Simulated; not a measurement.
# CeSb, RPBE: a self-consistent calculation at fixed positions

Program: an electronic-structure code (development build), plane waves with its own PAW datasets. The cell matches entry 9008615 of the Crystallography Open Database, at 0.988 times its volume per atom.

## Input

Lengths are in Å, energies in eV and positions fractional. Keys for the starting density, mixing and convergence are left out.

```yaml
crystal:
  lattice:
    - [0.0, 3.18678842, 3.18678842]
    - [3.18678842, 0.0, 3.18678842]
    - [3.18678842, 3.18678842, 0.0]
  atoms:
    - { symbol: Ce, position: [0.0, 0.0, 0.0] }
    - { symbol: Sb, position: [0.5, 0.5, 0.5] }
kpoints:
  mp_grid: { grid: [5, 5, 5], shift: [0.0, 0.0, 0.0] }
magnetization:
  spin_polarized: false
scf:
  occupations: { method: tetrahedron }
  lower_state_search: "off"
hamiltonian:
  pseudopotentials: { kind: paw }
  xc: rpbe
basis:
  ecutwfc: 420
```

## Result

- Free energy: -13080.5976 eV per cell, -6540.2988 eV per atom (its zero depends on the PAW datasets)
- Valence electrons: 27
- k-points at the start of the run: 10
- Spin: not polarised

Electrons near each atom are the smooth valence density's integral over a sphere (radii in Å: Ce 1.40, Sb 1.40). The spheres may overlap, only waves up to 11 Å⁻¹ are summed, and the values aren't ionic charges.

| Atom | Electrons |
|---|---|
| Ce 1 | 9.28 |
| Sb 2 | 13.26 |

Long-wave Fourier components of the smooth valence density, as its integral over the cell times exp(-iG·r), in electrons:

| h k l | d, Å | Re | Im |
|---|---|---|---|
| 0 0 1 | 3.680 | -4.32 | 0.00 |
| 0 1 0 | 3.680 | -4.32 | 0.00 |
| 1 0 0 | 3.680 | -4.32 | 0.00 |
| 1 1 1 | 3.680 | -4.32 | 0.00 |
| 0 1 1 | 3.187 | 14.3 | 0.00 |
| 1 0 1 | 3.187 | 14.3 | 0.00 |
| 1 1 0 | 3.187 | 14.3 | 0.00 |
| 0 1 -1 | 2.253 | 9.08 | 0.00 |
| 1 0 -1 | 2.253 | 9.08 | 0.00 |
| 1 1 2 | 2.253 | 9.08 | 0.00 |
| 1 2 1 | 2.253 | 9.08 | 0.00 |
| 1 -1 0 | 2.253 | 9.08 | 0.00 |
| 2 1 1 | 2.253 | 9.08 | 0.00 |
| 0 1 2 | 1.922 | -4.21 | 0.00 |

This state isn't known to be the ground state.
